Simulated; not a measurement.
# Zr6Ag4, a composed functional: a self-consistent calculation at fixed positions

Program: an electronic-structure code (development build), plane waves with its own PAW datasets. The cell is a known structure type with other elements put in, at an estimated volume, with no exact symmetry. It was generated, and needn't be a real material.

## Input

Lengths are in Å, energies in eV and positions fractional. Keys for the starting density, mixing and convergence are left out.

```yaml
crystal:
  lattice:
    - [7.11793315, -0.05021305, 0.00189049]
    - [-0.05021305, 7.11831027, 0.06313848]
    - [0.00100892, 0.03369222, 3.72458404]
  atoms:
    - { symbol: Zr, position: [0.115664, 0.697554, 0.482174] }
    - { symbol: Zr, position: [0.271407, 0.138728, 0.51343] }
    - { symbol: Zr, position: [0.806971, 0.348501, 0.474345] }
    - { symbol: Zr, position: [0.647529, 0.819773, 0.530669] }
    - { symbol: Ag, position: [0.391219, 0.887347, 0.987085] }
    - { symbol: Ag, position: [0.143495, 0.366932, 0.015192] }
    - { symbol: Ag, position: [0.659669, 0.147917, 0.98038] }
    - { symbol: Ag, position: [0.848362, 0.606832, 0.998099] }
    - { symbol: Zr, position: [0.977602, 0.994731, 0.954252] }
    - { symbol: Zr, position: [0.468177, 0.478307, 0.995163] }
kpoints:
  mp_grid: { grid: [3, 3, 5], shift: [0.5, 0.5, 0.5] }
magnetization:
  spin_polarized: false
scf:
  occupations: { method: cold, width: 0.2714 }
  lower_state_search: "off"
hamiltonian:
  pseudopotentials: { kind: paw }
  xc: { exchange: { rpbe: 0.39, rpw86: 0.61 }, correlation: vwn5 }
basis:
  ecutwfc: 420
```

## Result

- Free energy: -56227.3821 eV per cell, -5622.7382 eV per atom (its zero depends on the PAW datasets)
- Energy extrapolated to zero smearing: -56227.3843 eV per cell
- Valence electrons: 148
- k-points at the start of the run: 23
- Spin: not polarised

Electrons near each atom are the smooth valence density's integral over a sphere (radii in Å: Zr 1.40, Ag 1.40). The spheres may overlap, only waves up to 11 Å⁻¹ are summed, and the values aren't ionic charges.

| Atom | Electrons |
|---|---|
| Zr 1 | 10.16 |
| Zr 2 | 10.27 |
| Zr 3 | 10.32 |
| Zr 4 | 10.19 |
| Ag 5 | 18.57 |
| Ag 6 | 18.62 |
| Ag 7 | 18.64 |
| Ag 8 | 18.67 |
| Zr 9 | 10.35 |
| Zr 10 | 10.21 |

Long-wave Fourier components of the smooth valence density, as its integral over the cell times exp(-iG·r), in electrons:

| h k l | d, Å | Re | Im |
|---|---|---|---|
| 1 0 0 | 7.117 | 1.95 | 4.49 |
| 0 1 0 | 7.117 | 0.16 | -2.96 |
| 1 -1 0 | 5.069 | -16.9 | -2.66 |
| 1 1 0 | 4.997 | -19.2 | -5.58 |
| 0 0 1 | 3.724 | 42.5 | 4.10 |
| 2 0 0 | 3.559 | -11.0 | -2.03 |
| 0 2 0 | 3.558 | 0.19 | 3.97 |
| 0 1 1 | 3.324 | -3.97 | -0.01 |
| 1 0 1 | 3.301 | -6.14 | -0.09 |
| 1 0 -1 | 3.299 | -2.06 | 4.96 |
| 0 1 -1 | 3.276 | -1.21 | -11.9 |
| 2 -1 0 | 3.201 | 21.1 | -14.1 |
| 1 -2 0 | 3.201 | -21.8 | 4.71 |
| 2 1 0 | 3.165 | -16.4 | 11.9 |

This state isn't known to be the ground state.
